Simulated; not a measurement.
# LiGeIn, r2SCAN: a self-consistent calculation at fixed positions

Program: an electronic-structure code (development build), plane waves with its own PAW datasets. The cell is a known structure type with other elements put in, at an estimated volume. It was generated, and needn't be a real material.

## Input

Lengths are in Å, energies in eV and positions fractional. Keys for the starting density, mixing and convergence are left out.

```yaml
crystal:
  lattice:
    - [0.0, 3.219433, 3.219433]
    - [3.219433, 0.0, 3.219433]
    - [3.219433, 3.219433, 0.0]
  atoms:
    - { symbol: Li, position: [0.5, 0.5, 0.5] }
    - { symbol: Ge, position: [0.0, 0.0, 0.0] }
    - { symbol: In, position: [0.25, 0.25, 0.25] }
kpoints:
  mp_grid: { grid: [5, 5, 5], shift: [0.0, 0.0, 0.0] }
magnetization:
  spin_polarized: false
scf:
  occupations: { method: fermi_dirac }
  lower_state_search: "off"
hamiltonian:
  pseudopotentials: { kind: paw }
  xc: r2scan
basis:
  ecutwfc: 500
```

## Result

- Free energy: -10120.3175 eV per cell, -3373.4392 eV per atom (its zero depends on the PAW datasets)
- Energy extrapolated to zero smearing: -10120.3102 eV per cell
- Valence electrons: 30
- k-points at the start of the run: 10
- Spin: not polarised

Electrons near each atom are the smooth valence density's integral over a sphere (radii in Å: Li 1.40, Ge 1.40, In 1.40). The spheres may overlap, only waves up to 11 Å⁻¹ are summed, and the values aren't ionic charges.

| Atom | Electrons |
|---|---|
| Li 1 | 2.59 |
| Ge 2 | 12.80 |
| In 3 | 11.55 |

Long-wave Fourier components of the smooth valence density, as its integral over the cell times exp(-iG·r), in electrons:

| h k l | d, Å | Re | Im |
|---|---|---|---|
| 0 0 1 | 3.717 | 8.83 | -8.91 |
| 0 1 0 | 3.717 | 8.83 | -8.91 |
| 1 0 0 | 3.717 | 8.83 | -8.91 |
| 1 1 1 | 3.717 | 8.83 | 8.91 |
| 0 1 1 | 3.219 | 3.90 | 0.00 |
| 1 0 1 | 3.219 | 3.90 | 0.00 |
| 1 1 0 | 3.219 | 3.90 | 0.00 |
| 1 2 1 | 2.276 | 15.2 | 0.00 |
| 2 1 1 | 2.276 | 15.2 | 0.00 |
| 0 1 -1 | 2.276 | 15.2 | 0.00 |
| 1 0 -1 | 2.276 | 15.2 | 0.00 |
| 1 1 2 | 2.276 | 15.2 | 0.00 |
| 1 -1 0 | 2.276 | 15.2 | 0.00 |
| 0 1 2 | 1.941 | 5.59 | 4.48 |

This state isn't known to be the ground state.
